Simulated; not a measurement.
# K, a composed functional: a self-consistent calculation at fixed positions

Program: an electronic-structure code (development build), plane waves with its own PAW datasets. The system is an isolated atom, molecule or cluster in a periodic box.

## Input

Lengths are in Å, energies in eV and positions fractional. Keys for the starting density, mixing and convergence are left out.

```yaml
crystal:
  lattice:
    - [8.456973, 0.0, 0.0]
    - [0.0, 8.660748, 0.0]
    - [0.0, 0.0, 8.672628]
  atoms:
    - { symbol: K, position: [0.5, 0.5, 0.5], spin: 1.0 }
kpoints:
  mp_grid: { grid: [1, 1, 1], shift: [0.0, 0.0, 0.0] }
magnetization:
  spin_polarized: true
scf:
  occupations: { method: fermi_dirac }
hamiltonian:
  pseudopotentials: { kind: paw }
  xc: { exchange: { pbe: 0.6, rpw86: 0.4 }, correlation: lda }
basis:
  ecutwfc: 420
```

## Result

- Free energy: -1565.0536 eV per cell, -1565.0536 eV per atom (its zero depends on the PAW datasets)
- Energy extrapolated to zero smearing: -1564.9843 eV per cell
- Valence electrons: 9
- k-points at the start of the run: 1
- Spin: collinear, with every site's spin moment under 0.01 μB

Electrons near each atom are the smooth valence density's integral over a sphere (radii in Å: K 1.40). The spheres may overlap, only waves up to 11 Å⁻¹ are summed, and the values aren't ionic charges.

| Atom | Electrons |
|---|---|
| K 1 | 7.78 |

Long-wave Fourier components of the smooth valence density, as its integral over the cell times exp(-iG·r), in electrons:

| h k l | d, Å | Re | Im |
|---|---|---|---|
| 0 0 1 | 8.673 | -8.03 | 0.00 |
| 0 1 0 | 8.661 | -8.03 | 0.00 |
| 1 0 0 | 8.457 | -7.98 | 0.00 |
| 0 1 1 | 6.128 | 7.38 | 0.00 |
| 0 1 -1 | 6.128 | 7.38 | 0.00 |
| 1 0 1 | 6.055 | 7.34 | 0.00 |
| 1 0 -1 | 6.055 | 7.34 | 0.00 |
| 1 1 0 | 6.051 | 7.34 | 0.00 |
| 1 -1 0 | 6.051 | 7.34 | 0.00 |
| 1 1 1 | 4.962 | -6.84 | 0.00 |
| 1 1 -1 | 4.962 | -6.84 | 0.00 |
| 1 -1 1 | 4.962 | -6.84 | 0.00 |
| 1 -1 -1 | 4.962 | -6.84 | 0.00 |
| 0 0 2 | 4.336 | 6.46 | 0.00 |

This state isn't known to be the ground state.
